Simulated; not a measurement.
# Ag4Be8, a composed functional: a self-consistent calculation at fixed positions

Program: an electronic-structure code (development build), plane waves with its own PAW datasets. The cell is a slab in vacuum. It was generated, and needn't be a real material.

## Input

Lengths are in Å, energies in eV and positions fractional. Keys for the starting density, mixing and convergence are left out.

```yaml
crystal:
  lattice:
    - [4.438316, 0.0, 0.0]
    - [0.131224, 4.320193, 0.0]
    - [0.0, 0.0, 22.60792067]
  atoms:
    - { symbol: Ag, position: [0.318483, 0.704036, 0.4484701] }
    - { symbol: Ag, position: [0.817141, 0.251451, 0.59406056] }
    - { symbol: Ag, position: [0.281107, 0.153546, 0.37597443] }
    - { symbol: Ag, position: [0.781846, 0.711774, 0.52383368] }
    - { symbol: Be, position: [0.074532, 0.189945, 0.48022416] }
    - { symbol: Be, position: [0.563992, 0.743739, 0.62402557] }
    - { symbol: Be, position: [0.555489, 0.1771, 0.490246] }
    - { symbol: Be, position: [0.043737, 0.707398, 0.61520122] }
    - { symbol: Be, position: [0.822915, 0.432439, 0.4128584] }
    - { symbol: Be, position: [0.291613, 0.955906, 0.55644676] }
    - { symbol: Be, position: [0.77079, 0.985369, 0.41387003] }
    - { symbol: Be, position: [0.308767, 0.455751, 0.55317918] }
kpoints:
  mp_grid: { grid: [4, 4, 1], shift: [0.0, 0.5, 0.0] }
magnetization:
  spin_polarized: false
scf:
  occupations: { method: fermi_dirac }
  lower_state_search: "off"
hamiltonian:
  pseudopotentials: { kind: paw }
  xc:
    exchange: { pbe: { weight: 1.0, kappa: 0.885, mu: 0.2182 } }
    correlation: pbesol
efield:
  axis: 3
  dipole_correction: true
  amplitude: -0.204
basis:
  ecutwfc: 420
```

## Result

- Free energy: -31140.1014 eV per cell, -2595.0085 eV per atom (its zero depends on the PAW datasets)
- Energy extrapolated to zero smearing: -31140.0269 eV per cell
- Valence electrons: 92
- k-points at the start of the run: 8
- Spin: not polarised

Electrons near each atom are the smooth valence density's integral over a sphere (radii in Å: Ag 1.40, Be 1.31). The spheres may overlap, only waves up to 11 Å⁻¹ are summed, and the values aren't ionic charges.

| Atom | Electrons |
|---|---|
| Ag 1 | 18.36 |
| Ag 2 | 18.32 |
| Ag 3 | 18.11 |
| Ag 4 | 18.49 |
| Be 5 | 2.21 |
| Be 6 | 1.85 |
| Be 7 | 2.31 |
| Be 8 | 2.15 |
| Be 9 | 1.94 |
| Be 10 | 2.31 |
| Be 11 | 2.10 |
| Be 12 | 2.25 |

Long-wave Fourier components of the smooth valence density, as its integral over the cell times exp(-iG·r), in electrons:

| h k l | d, Å | Re | Im |
|---|---|---|---|
| 0 0 1 | 22.608 | -79.3 | -4.28 |
| 0 0 2 | 11.304 | 47.8 | 4.96 |
| 0 0 3 | 7.536 | -12.6 | -1.17 |
| 0 0 4 | 5.652 | -11.5 | -4.46 |
| 0 0 5 | 4.522 | 18.5 | 7.66 |
| 1 0 0 | 4.436 | -0.04 | 0.11 |
| 1 0 1 | 4.353 | -23.4 | 5.18 |
| 1 0 -1 | 4.353 | 23.5 | -9.88 |
| 0 1 0 | 4.320 | 1.31 | 1.34 |
| 0 1 1 | 4.243 | 1.26 | -11.8 |
| 0 1 -1 | 4.243 | 0.46 | -0.46 |
| 1 0 2 | 4.130 | 37.1 | -4.99 |
| 1 0 -2 | 4.130 | -37.4 | 19.7 |
| 0 1 2 | 4.035 | -9.16 | 25.2 |

This state isn't known to be the ground state.
